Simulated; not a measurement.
# Pt4Al4Ca4, PBE: a self-consistent calculation at fixed positions

Program: an electronic-structure code (development build), plane waves with its own PAW datasets. The cell is strained, with displaced atoms. It was generated, and needn't be a real material.

## Input

Lengths are in Å, energies in eV and positions fractional. Keys for the starting density, mixing and convergence are left out.

```yaml
crystal:
  lattice:
    - [7.36607, -0.019624, 0.013246]
    - [-0.011748, 4.44433, 0.046653]
    - [0.014348, 0.084411, 8.005671]
  atoms:
    - { symbol: Pt, position: [0.789821, 0.223456, 0.387418] }
    - { symbol: Pt, position: [0.714244, 0.682211, 0.911556] }
    - { symbol: Pt, position: [0.3137, 0.274801, 0.093557] }
    - { symbol: Pt, position: [0.21491, 0.709901, 0.65265] }
    - { symbol: Al, position: [0.183721, 0.235581, 0.455866] }
    - { symbol: Al, position: [0.342968, 0.762853, 0.923256] }
    - { symbol: Al, position: [0.657412, 0.353064, 0.105333] }
    - { symbol: Al, position: [0.915494, 0.768277, 0.532622] }
    - { symbol: Ca, position: [0.502758, 0.691954, 0.341318] }
    - { symbol: Ca, position: [0.04865, 0.246396, 0.790003] }
    - { symbol: Ca, position: [0.963265, 0.698197, 0.163154] }
    - { symbol: Ca, position: [0.51365, 0.216747, 0.636395] }
kpoints:
  mp_grid: { grid: [3, 4, 3], shift: [0.5, 0.0, 0.0] }
magnetization:
  spin_polarized: false
scf:
  occupations: { method: fermi_dirac }
  lower_state_search: "off"
hamiltonian:
  pseudopotentials: { kind: paw }
  xc: pbe
basis:
  ecutwfc: 420
```

## Result

- Free energy: -59516.9700 eV per cell, -4959.7475 eV per atom (its zero depends on the PAW datasets)
- Energy extrapolated to zero smearing: -59516.8686 eV per cell
- Valence electrons: 124
- k-points at the start of the run: 19
- Spin: not polarised

Electrons near each atom are the smooth valence density's integral over a sphere (radii in Å: Pt 1.40, Al 1.40, Ca 1.40). The spheres may overlap, only waves up to 11 Å⁻¹ are summed, and the values aren't ionic charges.

| Atom | Electrons |
|---|---|
| Pt 1 | 17.05 |
| Pt 2 | 17.06 |
| Pt 3 | 16.95 |
| Pt 4 | 17.22 |
| Al 5 | 2.02 |
| Al 6 | 2.25 |
| Al 7 | 2.70 |
| Al 8 | 2.21 |
| Ca 9 | 8.53 |
| Ca 10 | 8.62 |
| Ca 11 | 8.55 |
| Ca 12 | 8.52 |

Long-wave Fourier components of the smooth valence density, as its integral over the cell times exp(-iG·r), in electrons:

| h k l | d, Å | Re | Im |
|---|---|---|---|
| 0 0 1 | 8.004 | 1.34 | 2.10 |
| 1 0 0 | 7.366 | -2.64 | 0.10 |
| 1 0 1 | 5.430 | 9.62 | 2.19 |
| 1 0 -1 | 5.410 | -12.0 | -4.92 |
| 0 1 0 | 4.444 | -13.1 | -1.81 |
| 0 0 2 | 4.002 | -1.36 | -3.06 |
| 0 1 1 | 3.920 | -19.6 | 4.50 |
| 0 1 -1 | 3.851 | 4.18 | 5.13 |
| 1 -1 0 | 3.814 | 2.98 | -1.72 |
| 1 1 0 | 3.796 | -0.27 | 3.19 |
| 2 0 0 | 3.683 | -20.2 | 2.29 |
| 1 0 2 | 3.522 | -47.8 | 7.75 |
| 1 0 -2 | 3.511 | 32.5 | 7.13 |
| 1 -1 -1 | 3.465 | 33.3 | -5.28 |

This state isn't known to be the ground state.
